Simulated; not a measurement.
# As2Te3, PBE with spin-orbit coupling: a self-consistent calculation at fixed positions

Program: an electronic-structure code (development build), plane waves with its own PAW datasets. The cell is a known structure type with other elements put in, then strained and with its atoms displaced. It was generated, and needn't be a real material.

## Input

Lengths are in Å, energies in eV and positions fractional. Keys for the starting density, mixing and convergence are left out.

```yaml
crystal:
  lattice:
    - [4.122573, -0.002602, 0.005612]
    - [-2.06354, 3.582902, 0.010235]
    - [-2.04885, 1.230554, 9.713486]
  atoms:
    - { symbol: As, position: [0.634906, 0.450069, 0.790371] }
    - { symbol: As, position: [0.417948, 0.608607, 0.197437] }
    - { symbol: Te, position: [0.795031, 0.255759, 0.363705] }
    - { symbol: Te, position: [0.185554, 0.764392, 0.645909] }
    - { symbol: Te, position: [0.971521, 0.978506, 0.993256] }
kpoints:
  mp_grid: { grid: [5, 5, 2], shift: [0.5, 0.5, 0.0] }
magnetization:
  noncollinear: true
  spin_orbit: true
scf:
  occupations: { method: fermi_dirac, width: 0.0328 }
hamiltonian:
  pseudopotentials: { kind: paw_fr }
  xc: pbe
basis:
  ecutwfc: 420
```

## Result

- Free energy: -30660.2657 eV per cell, -6132.0531 eV per atom (its zero depends on the PAW datasets)
- Energy extrapolated to zero smearing: -30660.2657 eV per cell
- Valence electrons: 78
- k-points at the start of the run: 26
- Spin: spinor wavefunctions, with every site's spin moment under 0.01 μB

Electrons near each atom are the smooth valence density's integral over a sphere (radii in Å: As 1.40, Te 1.40). The spheres may overlap, only waves up to 11 Å⁻¹ are summed, and the values aren't ionic charges.

| Atom | Electrons |
|---|---|
| As 1 | 13.86 |
| As 2 | 13.72 |
| Te 3 | 14.00 |
| Te 4 | 14.09 |
| Te 5 | 14.01 |

Long-wave Fourier components of the smooth valence density, as its integral over the cell times exp(-iG·r), in electrons:

| h k l | d, Å | Re | Im |
|---|---|---|---|
| 0 0 1 | 9.712 | 4.28 | 1.52 |
| 0 0 2 | 4.856 | -13.2 | -0.19 |
| 0 1 0 | 3.552 | -7.81 | 4.92 |
| 1 -1 -1 | 3.549 | 0.10 | 1.36 |
| 1 0 0 | 3.547 | 0.82 | 5.13 |
| 0 1 1 | 3.484 | -1.79 | 2.77 |
| 1 -1 0 | 3.471 | -0.69 | -1.83 |
| 1 0 -1 | 3.464 | -1.26 | -2.02 |
| 0 0 3 | 3.237 | 11.5 | -2.17 |
| 1 0 1 | 3.214 | 2.84 | 4.69 |
| 1 -1 -2 | 3.211 | 3.30 | 2.58 |
| 0 1 -1 | 3.205 | 10.4 | 3.67 |
| 0 1 2 | 3.061 | 47.7 | -2.36 |
| 1 -1 1 | 3.046 | 45.9 | 3.51 |

This state isn't known to be the ground state.
